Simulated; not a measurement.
# F10As2, PBEsol: a self-consistent calculation at fixed positions

Program: an electronic-structure code (development build), plane waves with its own PAW datasets. The cell is strained, with displaced atoms. It was generated, and needn't be a real material.

## Input

Lengths are in Å, energies in eV and positions fractional. Keys for the starting density, mixing and convergence are left out.

```yaml
crystal:
  lattice:
    - [2.919361, 5.07396, 0.002627]
    - [-3.006347, 5.124182, 0.012234]
    - [-0.010677, 0.009536, 6.578991]
  atoms:
    - { symbol: F, position: [0.333777, 0.319296, 0.985406] }
    - { symbol: F, position: [0.657303, 0.707883, 0.471525] }
    - { symbol: F, position: [0.326094, 0.319434, 0.553255] }
    - { symbol: F, position: [0.668791, 0.679777, 0.03341] }
    - { symbol: F, position: [0.140155, 0.195802, 0.232902] }
    - { symbol: F, position: [0.844027, 0.318203, 0.772221] }
    - { symbol: F, position: [0.671995, 0.160047, 0.234482] }
    - { symbol: F, position: [0.819957, 0.846427, 0.739032] }
    - { symbol: F, position: [0.178379, 0.634831, 0.251404] }
    - { symbol: F, position: [0.332565, 0.855124, 0.782882] }
    - { symbol: As, position: [0.315556, 0.326794, 0.24517] }
    - { symbol: As, position: [0.641435, 0.671434, 0.739946] }
kpoints:
  mp_grid: { grid: [4, 4, 3], shift: [0.0, 0.0, 0.5] }
magnetization:
  spin_polarized: false
scf:
  occupations: { method: gaussian, width: 0.2272 }
  lower_state_search: "off"
hamiltonian:
  pseudopotentials: { kind: paw }
  xc: pbesol
basis:
  ecutwfc: 420
```

## Result

- Free energy: -17624.5305 eV per cell, -1468.7109 eV per atom (its zero depends on the PAW datasets)
- Energy extrapolated to zero smearing: -17624.5305 eV per cell
- Valence electrons: 100
- k-points at the start of the run: 26
- Spin: not polarised

Electrons near each atom are the smooth valence density's integral over a sphere (radii in Å: F 0.96, As 1.40). The spheres may overlap, only waves up to 11 Å⁻¹ are summed, and the values aren't ionic charges.

| Atom | Electrons |
|---|---|
| F 1 | 6.76 |
| F 2 | 6.66 |
| F 3 | 6.58 |
| F 4 | 6.62 |
| F 5 | 6.85 |
| F 6 | 6.60 |
| F 7 | 6.64 |
| F 8 | 6.65 |
| F 9 | 6.82 |
| F 10 | 6.79 |
| As 11 | 17.43 |
| As 12 | 16.10 |

Long-wave Fourier components of the smooth valence density, as the integral over the cell of the density times exp(-iG·r), in electrons:

| h k l | d, Å | Re | Im |
|---|---|---|---|
| 0 0 1 | 6.579 | 3.06 | 0.09 |
| 0 1 0 | 5.161 | -15.2 | -1.92 |
| 1 1 0 | 5.098 | -23.2 | -1.10 |
| 1 0 0 | 5.086 | -18.6 | -1.36 |
| 0 1 1 | 4.069 | -26.1 | 0.24 |
| 0 1 -1 | 4.052 | 25.6 | -5.85 |
| 1 1 1 | 4.036 | 27.9 | 1.24 |
| 1 0 -1 | 4.026 | 24.9 | 1.72 |
| 1 1 -1 | 4.024 | -24.6 | -4.09 |
| 1 0 1 | 4.021 | -24.8 | -4.52 |
| 0 0 2 | 3.289 | -32.3 | -3.94 |
| 1 2 0 | 2.970 | 29.3 | -0.43 |
| 1 -1 0 | 2.962 | 29.5 | 8.51 |
| 2 1 0 | 2.927 | 29.0 | 4.93 |

This state isn't known to be the ground state.
